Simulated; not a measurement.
# Cd4Sr2, r2SCAN with spin-orbit coupling: a self-consistent calculation at fixed positions

Program: an electronic-structure code (development build), plane waves with its own PAW datasets. The cell is a known structure type with other elements put in, at an estimated volume. It was generated, and needn't be a real material.

## Input

Lengths are in Å, energies in eV and positions fractional. Keys for the starting density, mixing and convergence are left out.

```yaml
crystal:
  lattice:
    - [-2.43729, 3.802153, 4.184986]
    - [4.87458, 0.0, 0.0]
    - [2.43729, 3.802153, -4.184986]
  atoms:
    - { symbol: Cd, position: [0.215, 0.16, 0.895] }
    - { symbol: Cd, position: [0.605, 0.16, 0.285] }
    - { symbol: Cd, position: [0.785, 0.84, 0.105] }
    - { symbol: Cd, position: [0.395, 0.84, 0.715] }
    - { symbol: Sr, position: [0.8, 0.55, 0.7] }
    - { symbol: Sr, position: [0.2, 0.45, 0.3] }
kpoints:
  mp_grid: { grid: [3, 4, 3], shift: [0.5, 0.0, 0.5] }
magnetization:
  noncollinear: true
  spin_orbit: true
scf:
  occupations: { method: gaussian, width: 0.1176 }
hamiltonian:
  pseudopotentials: { kind: paw_fr }
  xc: r2scan
basis:
  ecutwfc: 500
```

## Result

- Free energy: -40143.8783 eV per cell, -6690.6464 eV per atom (its zero depends on the PAW datasets)
- Energy extrapolated to zero smearing: -40143.8623 eV per cell
- Valence electrons: 100
- k-points at the start of the run: 14
- Spin: spinor wavefunctions, with every site's spin moment under 0.01 μB

Electrons near each atom are the smooth valence density's integral over a sphere (radii in Å: Cd 1.40, Sr 1.40). The spheres may overlap, only waves up to 11 Å⁻¹ are summed, and the values aren't ionic charges.

| Atom | Electrons |
|---|---|
| Cd 1 | 18.87 |
| Cd 2 | 18.87 |
| Cd 3 | 18.87 |
| Cd 4 | 18.87 |
| Sr 5 | 8.04 |
| Sr 6 | 8.04 |

Long-wave Fourier components of the smooth valence density, as its integral over the cell times exp(-iG·r), in electrons:

| h k l | d, Å | Re | Im |
|---|---|---|---|
| 0 0 1 | 5.628 | 15.5 | 0.00 |
| 1 0 0 | 5.628 | -15.5 | 0.00 |
| 0 1 0 | 4.212 | 22.5 | 0.00 |
| 1 -1 -1 | 4.212 | 22.5 | 0.00 |
| 1 0 -1 | 4.185 | -17.2 | 0.00 |
| 1 0 1 | 3.802 | 36.0 | 0.00 |
| 0 1 -1 | 2.930 | 21.4 | 0.00 |
| 1 1 0 | 2.930 | -21.4 | 0.00 |
| 1 -1 -2 | 2.930 | 21.4 | 0.00 |
| 2 -1 -1 | 2.930 | -21.4 | 0.00 |
| 0 1 2 | 2.822 | 29.4 | 0.00 |
| 1 1 1 | 2.822 | 29.4 | 0.00 |
| 1 -1 1 | 2.822 | 29.4 | 0.00 |
| 2 -1 0 | 2.822 | 29.4 | 0.00 |

This state isn't known to be the ground state.
